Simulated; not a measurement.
# NiRh2Se4, PBE0: a self-consistent calculation at fixed positions

Program: an electronic-structure code (development build), plane waves with its own PAW datasets. The cell matches entry 1008058 of the Crystallography Open Database, at 1.005 times its volume per atom.

## Input

Lengths are in Å, energies in eV and positions fractional. Keys for the starting density, mixing and convergence are left out.

```yaml
crystal:
  lattice:
    - [0.0, 3.654991, 0.0]
    - [6.292242, 0.0, 0.0]
    - [-2.933859, 1.827496, -5.426607]
  atoms:
    - { symbol: Ni, position: [0.0, 0.0, 0.0] }
    - { symbol: Rh, position: [0.266, 0.712, 0.468] }
    - { symbol: Rh, position: [0.734, 0.288, 0.532] }
    - { symbol: Se, position: [0.366, 0.981, 0.268] }
    - { symbol: Se, position: [0.634, 0.019, 0.732] }
    - { symbol: Se, position: [0.882, 0.455, 0.236] }
    - { symbol: Se, position: [0.118, 0.545, 0.764] }
kpoints:
  mp_grid: { grid: [3, 2, 2], shift: [0, 0, 0] }
magnetization:
  spin_polarized: false
scf:
  occupations: { method: fermi_dirac }
hamiltonian:
  pseudopotentials: { kind: paw }
  xc: pbe0
total_charge: -1
basis:
  ecutwfc: 420
```

## Result

The hybrid ran on the mesh above. Its free energy and density were then corrected to a 5×3×4 mesh, by adding the change that a PBE run showed between the two meshes.

- Free energy: -40517.4128 eV per cell, -5788.2018 eV per atom (its zero depends on the PAW datasets)
- Valence electrons: 117
- k-points at the start of the run: 8
- Spin: not polarised

Electrons near each atom are the smooth valence density's integral over a sphere (radii in Å: Ni 1.38, Rh 1.40, Se 1.40). The spheres may overlap, only waves up to 11 Å⁻¹ are summed, and the values aren't ionic charges.

| Atom | Electrons |
|---|---|
| Ni 1 | 17.80 |
| Rh 2 | 16.57 |
| Rh 3 | 16.57 |
| Se 4 | 15.21 |
| Se 5 | 15.21 |
| Se 6 | 15.30 |
| Se 7 | 15.30 |

Long-wave Fourier components of the smooth valence density, as its integral over the cell times exp(-iG·r), in electrons:

| h k l | d, Å | Re | Im |
|---|---|---|---|
| 0 1 0 | 5.535 | 10.4 | 0.00 |
| 0 0 1 | 5.427 | -12.9 | 0.00 |
| 0 1 -1 | 5.351 | 16.4 | 0.00 |
| 1 0 1 | 3.464 | 13.8 | 0.00 |
| 1 0 0 | 3.464 | 13.8 | 0.00 |
| 0 1 1 | 3.190 | 15.7 | 0.00 |
| 1 -1 1 | 3.160 | 11.7 | 0.00 |
| 1 1 0 | 3.160 | 11.7 | 0.00 |
| 0 2 -1 | 3.144 | 17.4 | 0.00 |
| 0 1 -2 | 3.084 | 18.6 | 0.00 |
| 0 2 0 | 2.768 | 32.8 | 0.00 |
| 1 1 1 | 2.754 | -39.4 | 0.00 |
| 1 -1 0 | 2.754 | -39.4 | 0.00 |
| 0 0 2 | 2.713 | -8.59 | 0.00 |

This state isn't known to be the ground state.
